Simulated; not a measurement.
# CrSb3Pr2Ni4, PBE: a self-consistent calculation at fixed positions

Program: an electronic-structure code (development build), plane waves with its own PAW datasets. The cell is a crystal's, with a point defect. It was generated, and needn't be a real material.

## Input

Lengths are in Å, energies in eV and positions fractional. Keys for the starting density, mixing and convergence are left out.

```yaml
crystal:
  lattice:
    - [-2.116595, 2.157386, 4.829405]
    - [4.260376, 0.037787, -0.004675]
    - [2.192169, 6.605976, -4.855088]
  atoms:
    - { symbol: Cr, position: [0.081403, 0.392083, 0.291667] }
    - { symbol: Sb, position: [0.533548, 0.392782, 0.815061] }
    - { symbol: Sb, position: [0.437556, 0.638183, 0.178819] }
    - { symbol: Sb, position: [0.944085, 0.632063, 0.686111] }
    - { symbol: Pr, position: [0.998092, 0.03231, 0.980007] }
    - { symbol: Pr, position: [0.471342, 0.985279, 0.494664] }
    - { symbol: Ni, position: [0.121337, 0.263744, 0.639854] }
    - { symbol: Ni, position: [0.643938, 0.258908, 0.12621] }
    - { symbol: Ni, position: [0.345941, 0.749226, 0.888956] }
    - { symbol: Ni, position: [0.844492, 0.742352, 0.366984] }
kpoints:
  mp_grid: { grid: [4, 5, 3], shift: [0.5, 0.0, 0.0] }
magnetization:
  spin_polarized: false
scf:
  occupations: { method: gaussian, width: 0.0102 }
  lower_state_search: "off"
hamiltonian:
  pseudopotentials: { kind: paw }
  xc: pbe
basis:
  ecutwfc: 420
```

## Result

- Free energy: -60058.6189 eV per cell, -6005.8619 eV per atom (its zero depends on the PAW datasets)
- Energy extrapolated to zero smearing: -60058.6175 eV per cell
- Valence electrons: 157
- k-points at the start of the run: 30
- Spin: not polarised

Electrons near each atom are the smooth valence density's integral over a sphere (radii in Å: Cr 1.40, Sb 1.40, Pr 1.40, Ni 1.38). The spheres may overlap, only waves up to 11 Å⁻¹ are summed, and the values aren't ionic charges.

| Atom | Electrons |
|---|---|
| Cr 1 | 13.49 |
| Sb 2 | 13.58 |
| Sb 3 | 13.73 |
| Sb 4 | 13.60 |
| Pr 5 | 10.47 |
| Pr 6 | 10.41 |
| Ni 7 | 18.03 |
| Ni 8 | 17.84 |
| Ni 9 | 18.13 |
| Ni 10 | 17.70 |

Long-wave Fourier components of the smooth valence density, as its integral over the cell times exp(-iG·r), in electrons:

| h k l | d, Å | Re | Im |
|---|---|---|---|
| 0 0 1 | 7.999 | 5.29 | 0.42 |
| 1 0 0 | 5.177 | 0.54 | -3.86 |
| 1 0 -1 | 4.833 | -45.8 | -6.96 |
| 0 0 2 | 3.999 | -17.9 | -0.40 |
| 1 0 1 | 3.982 | -6.03 | 1.56 |
| 1 -1 -1 | 3.901 | -16.9 | -0.26 |
| 0 1 0 | 3.895 | -18.9 | 1.78 |
| 0 1 1 | 3.780 | 1.38 | -1.19 |
| 1 -1 0 | 3.733 | -0.43 | 4.51 |
| 1 0 -2 | 3.545 | -8.01 | 2.58 |
| 1 -1 -2 | 3.317 | -8.51 | -7.18 |
| 0 1 -1 | 3.277 | -2.56 | -2.64 |
| 0 1 2 | 3.081 | -6.43 | 6.42 |
| 1 -1 1 | 3.028 | -7.92 | 4.36 |

This state isn't known to be the ground state.
